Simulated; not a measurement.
# Ni2Sb4, a composed functional: a self-consistent calculation at fixed positions

Program: an electronic-structure code (development build), plane waves with its own PAW datasets. The cell is a known structure type with other elements put in, at an estimated volume. It was generated, and needn't be a real material.

## Input

Lengths are in Å, energies in eV and positions fractional. Keys for the starting density, mixing and convergence are left out.

```yaml
crystal:
  lattice:
    - [5.875282, 0.0, 0.0]
    - [0.0, 6.613215, 0.0]
    - [0.0, 0.0, 3.175328]
  atoms:
    - { symbol: Ni, position: [0.0, 0.0, 0.0] }
    - { symbol: Ni, position: [0.5, 0.5, 0.5] }
    - { symbol: Sb, position: [0.1848, 0.3596, 0.0] }
    - { symbol: Sb, position: [0.8152, 0.6404, 0.0] }
    - { symbol: Sb, position: [0.6848, 0.1404, 0.5] }
    - { symbol: Sb, position: [0.3152, 0.8596, 0.5] }
kpoints:
  mp_grid: { grid: [3, 3, 6], shift: [0.0, 0.0, 0.5] }
magnetization:
  spin_polarized: false
scf:
  occupations: { method: fermi_dirac }
  lower_state_search: "off"
hamiltonian:
  pseudopotentials: { kind: paw }
  xc: { exchange: { pbe: 0.37, rpbe: 0.63 }, correlation: pbesol }
basis:
  ecutwfc: 420
```

## Result

- Free energy: -37694.9432 eV per cell, -6282.4905 eV per atom (its zero depends on the PAW datasets)
- Energy extrapolated to zero smearing: -37694.8814 eV per cell
- Valence electrons: 96
- k-points at the start of the run: 12
- Spin: not polarised

Electrons near each atom are the smooth valence density's integral over a sphere (radii in Å: Ni 1.38, Sb 1.40). The spheres may overlap, only waves up to 11 Å⁻¹ are summed, and the values aren't ionic charges.

| Atom | Electrons |
|---|---|
| Ni 1 | 17.78 |
| Ni 2 | 17.78 |
| Sb 3 | 13.17 |
| Sb 4 | 13.17 |
| Sb 5 | 13.17 |
| Sb 6 | 13.17 |

Long-wave Fourier components of the smooth valence density, as its integral over the cell times exp(-iG·r), in electrons:

| h k l | d, Å | Re | Im |
|---|---|---|---|
| 1 1 0 | 4.392 | 19.9 | 0.00 |
| 1 -1 0 | 4.392 | 19.9 | 0.00 |
| 0 2 0 | 3.307 | 21.2 | 0.00 |
| 2 0 0 | 2.938 | 3.22 | 0.00 |
| 1 2 0 | 2.882 | 30.8 | 0.00 |
| 1 -2 0 | 2.882 | -30.8 | 0.00 |
| 0 1 1 | 2.862 | 4.95 | 0.00 |
| 0 1 -1 | 2.862 | 4.95 | 0.00 |
| 1 0 1 | 2.793 | 39.6 | 0.00 |
| 1 0 -1 | 2.793 | 39.6 | 0.00 |
| 2 1 0 | 2.685 | -18.2 | 0.00 |
| 2 -1 0 | 2.685 | 18.2 | 0.00 |
| 1 1 1 | 2.573 | -21.9 | 0.00 |
| 1 1 -1 | 2.573 | -21.9 | 0.00 |

This state isn't known to be the ground state.
